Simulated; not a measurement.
# CeO6P3H3, PBE: a self-consistent calculation at fixed positions

Program: an electronic-structure code (development build), plane waves with its own PAW datasets. The cell is a known structure type with other elements put in, then strained and with its atoms displaced. It was generated, and needn't be a real material.

## Input

Lengths are in Å, energies in eV and positions fractional. Keys for the starting density, mixing and convergence are left out.

```yaml
crystal:
  lattice:
    - [5.903848, 3.273549, 1.484762]
    - [-5.928163, 3.320261, 1.474417]
    - [0.028296, -6.592062, 1.475681]
  atoms:
    - { symbol: Ce, position: [0.145867, 0.155106, 0.158389] }
    - { symbol: O, position: [0.739531, 0.465865, 0.72962] }
    - { symbol: O, position: [0.723447, 0.736077, 0.472907] }
    - { symbol: O, position: [0.467673, 0.727667, 0.724166] }
    - { symbol: O, position: [0.038523, 0.445913, 0.056023] }
    - { symbol: O, position: [0.026614, 0.0242, 0.436909] }
    - { symbol: O, position: [0.445051, 0.034472, 0.028549] }
    - { symbol: P, position: [0.77222, 0.311478, 0.775394] }
    - { symbol: P, position: [0.753128, 0.748752, 0.286756] }
    - { symbol: P, position: [0.324165, 0.761123, 0.778385] }
    - { symbol: H, position: [0.543761, 0.029833, 0.534918] }
    - { symbol: H, position: [0.547515, 0.543359, 0.028587] }
    - { symbol: H, position: [0.053974, 0.559007, 0.573168] }
kpoints:
  mp_grid: { grid: [5, 5, 5], shift: [0.5, 0.0, 0.5] }
magnetization:
  spin_polarized: false
scf:
  occupations: { method: fermi_dirac }
  lower_state_search: "off"
hamiltonian:
  pseudopotentials: { kind: paw }
  xc: pbe
basis:
  ecutwfc: 420
```

## Result

- Free energy: -12281.7594 eV per cell, -944.7507 eV per atom (its zero depends on the PAW datasets)
- Energy extrapolated to zero smearing: -12281.4893 eV per cell
- Valence electrons: 66
- k-points at the start of the run: 63
- Spin: not polarised

Electrons near each atom are the smooth valence density's integral over a sphere (radii in Å: Ce 1.40, O 0.95, P 1.39, H 0.66). The spheres may overlap, only waves up to 11 Å⁻¹ are summed, and the values aren't ionic charges.

| Atom | Electrons |
|---|---|
| Ce 1 | 9.19 |
| O 2 | 6.11 |
| O 3 | 6.03 |
| O 4 | 6.20 |
| O 5 | 6.01 |
| O 6 | 6.11 |
| O 7 | 6.05 |
| P 8 | 9.65 |
| P 9 | 9.75 |
| P 10 | 10.23 |
| H 11 | 0.98 |
| H 12 | 1.10 |
| H 13 | 1.06 |

Long-wave Fourier components of the smooth valence density, as its integral over the cell times exp(-iG·r), in electrons:

| h k l | d, Å | Re | Im |
|---|---|---|---|
| 1 -1 0 | 5.916 | 5.25 | 1.49 |
| 0 1 -1 | 5.779 | 5.51 | -0.31 |
| 1 0 -1 | 5.739 | 5.66 | 1.35 |
| 0 1 0 | 4.065 | 1.12 | 3.18 |
| 1 0 0 | 4.065 | 1.43 | 3.12 |
| 0 0 1 | 4.045 | 1.84 | 2.03 |
| 1 -2 1 | 3.397 | -9.68 | 3.40 |
| 2 -1 -1 | 3.373 | -8.99 | -1.89 |
| 1 -1 1 | 3.347 | -12.3 | -12.9 |
| 1 -1 -1 | 3.332 | -13.0 | 12.2 |
| 1 1 -1 | 3.303 | -12.3 | -12.1 |
| 1 1 -2 | 3.296 | -7.70 | 1.64 |
| 2 -2 0 | 2.958 | 14.6 | 1.17 |
| 1 -2 0 | 2.915 | 12.9 | -4.21 |

This state isn't known to be the ground state.
